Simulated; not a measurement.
# Pt4, PBE: a self-consistent calculation at fixed positions

Program: an electronic-structure code (development build), plane waves with its own PAW datasets. The cell is strained, with displaced atoms. It was generated, and needn't be a real material.

## Input

Lengths are in Å, energies in eV and positions fractional. Keys for the starting density, mixing and convergence are left out.

```yaml
crystal:
  lattice:
    - [-1.934039, 3.863471, 1.884036]
    - [1.970658, -1.922156, 3.785533]
    - [1.929411, 1.919719, 0.019405]
  atoms:
    - { symbol: Pt, position: [0.995149, 0.996478, 0.000866] }
    - { symbol: Pt, position: [0.042014, 0.48824, 0.477241] }
    - { symbol: Pt, position: [0.487905, 0.766002, 0.746691] }
    - { symbol: Pt, position: [0.457678, 0.246496, 0.29754] }
kpoints:
  mp_grid: { grid: [4, 4, 7], shift: [0.0, 0.0, 0.0] }
magnetization:
  spin_polarized: false
scf:
  occupations: { method: fermi_dirac }
  lower_state_search: "off"
hamiltonian:
  pseudopotentials: { kind: paw }
  xc: pbe
basis:
  ecutwfc: 420
```

## Result

- Free energy: -50090.2365 eV per cell, -12522.5591 eV per atom (its zero depends on the PAW datasets)
- Energy extrapolated to zero smearing: -50090.1424 eV per cell
- Valence electrons: 72
- k-points at the start of the run: 58
- Spin: not polarised

Electrons near each atom are the smooth valence density's integral over a sphere (radii in Å: Pt 1.40). The spheres may overlap, only waves up to 11 Å⁻¹ are summed, and the values aren't ionic charges.

| Atom | Electrons |
|---|---|
| Pt 1 | 17.38 |
| Pt 2 | 17.43 |
| Pt 3 | 17.38 |
| Pt 4 | 17.44 |

Long-wave Fourier components of the smooth valence density, as its integral over the cell times exp(-iG·r), in electrons:

| h k l | d, Å | Re | Im |
|---|---|---|---|
| 0 1 0 | 4.587 | 1.79 | -0.80 |
| 1 0 0 | 4.421 | 0.04 | -7.99 |
| 1 -1 0 | 3.556 | 1.53 | 4.40 |
| 1 1 0 | 2.907 | -3.07 | 2.10 |
| 1 0 1 | 2.604 | 1.28 | 1.41 |
| 0 0 1 | 2.598 | -2.85 | -0.97 |
| 0 1 1 | 2.335 | 0.15 | 4.79 |
| 1 -1 1 | 2.309 | 0.01 | -2.69 |
| 0 2 0 | 2.293 | 0.07 | 2.73 |
| 1 -2 0 | 2.225 | 29.1 | 0.60 |
| 1 1 1 | 2.223 | 30.2 | -0.11 |
| 2 0 0 | 2.210 | 27.8 | 1.62 |
| 0 1 -1 | 2.193 | 29.1 | 1.13 |
| 2 -1 0 | 2.167 | -0.45 | 3.74 |

This state isn't known to be the ground state.
